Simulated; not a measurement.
# Si2Cu4Zn2N8, RPBE: a self-consistent calculation at fixed positions

Program: an electronic-structure code (development build), plane waves with its own PAW datasets. The cell is a known structure type with other elements put in, then strained and with its atoms displaced. It was generated, and needn't be a real material.

## Input

Lengths are in Å, energies in eV and positions fractional. Keys for the starting density, mixing and convergence are left out.

```yaml
crystal:
  lattice:
    - [6.790255, 0.022299, -0.14988]
    - [0.019058, 5.517225, -0.05804]
    - [-0.122629, -0.055564, 5.460355]
  atoms:
    - { symbol: Si, position: [0.99856, 0.337119, 0.028882] }
    - { symbol: Si, position: [0.492178, 0.637586, 0.505154] }
    - { symbol: Cu, position: [0.262428, 0.155752, 0.482848] }
    - { symbol: Cu, position: [0.252315, 0.853687, 0.014452] }
    - { symbol: Cu, position: [0.737135, 0.233715, 0.520384] }
    - { symbol: Cu, position: [0.722826, 0.828471, 0.981137] }
    - { symbol: Zn, position: [0.015189, 0.634231, 0.508676] }
    - { symbol: Zn, position: [0.496987, 0.347036, 0.990711] }
    - { symbol: "N", position: [0.240904, 0.151305, 0.127584] }
    - { symbol: "N", position: [0.271198, 0.833627, 0.632626] }
    - { symbol: "N", position: [0.77467, 0.165744, 0.118009] }
    - { symbol: "N", position: [0.710988, 0.842811, 0.621598] }
    - { symbol: "N", position: [0.989251, 0.291954, 0.644094] }
    - { symbol: "N", position: [0.526752, 0.704129, 0.167052] }
    - { symbol: "N", position: [0.997736, 0.598796, 0.097059] }
    - { symbol: "N", position: [0.486514, 0.305367, 0.614593] }
kpoints:
  mp_grid: { grid: [3, 3, 4], shift: [0.0, 0.0, 0.0] }
magnetization:
  spin_polarized: false
scf:
  occupations: { method: fermi_dirac, width: 0.0518 }
  lower_state_search: "off"
hamiltonian:
  pseudopotentials: { kind: paw }
  xc: rpbe
basis:
  ecutwfc: 420
```

## Result

- Free energy: -37522.4164 eV per cell, -2345.1510 eV per atom (its zero depends on the PAW datasets)
- Energy extrapolated to zero smearing: -37522.3715 eV per cell
- Valence electrons: 148
- k-points at the start of the run: 19
- Spin: not polarised

Electrons near each atom are the smooth valence density's integral over a sphere (radii in Å: Si 1.40, Cu 1.40, Zn 1.40, N 1.02). The spheres may overlap, only waves up to 11 Å⁻¹ are summed, and the values aren't ionic charges.

| Atom | Electrons |
|---|---|
| Si 1 | 5.11 |
| Si 2 | 3.97 |
| Cu 3 | 19.08 |
| Cu 4 | 18.93 |
| Cu 5 | 19.08 |
| Cu 6 | 18.92 |
| Zn 7 | 11.20 |
| Zn 8 | 11.30 |
| N 9 | 4.91 |
| N 10 | 4.72 |
| N 11 | 4.71 |
| N 12 | 4.64 |
| N 13 | 4.74 |
| N 14 | 4.79 |
| N 15 | 5.05 |
| N 16 | 4.94 |

Long-wave Fourier components of the smooth valence density, as its integral over the cell times exp(-iG·r), in electrons:

| h k l | d, Å | Re | Im |
|---|---|---|---|
| 1 0 0 | 6.785 | -6.76 | -0.96 |
| 0 1 0 | 5.516 | 16.0 | -5.06 |
| 0 0 1 | 5.455 | 0.01 | 1.78 |
| 1 0 -1 | 4.347 | -5.83 | 1.97 |
| 1 1 0 | 4.293 | -3.59 | -1.14 |
| 1 -1 0 | 4.268 | -7.06 | -17.5 |
| 1 0 1 | 4.162 | -18.6 | 0.28 |
| 0 1 -1 | 3.919 | 5.77 | 37.5 |
| 0 1 1 | 3.840 | 6.74 | 37.1 |
| 1 1 -1 | 3.448 | 8.04 | -2.04 |
| 2 0 0 | 3.393 | -38.6 | -5.95 |
| 1 -1 -1 | 3.381 | 13.3 | 9.06 |
| 1 -1 1 | 3.342 | 9.91 | 6.41 |
| 1 1 1 | 3.304 | -1.83 | 1.33 |

This state isn't known to be the ground state.
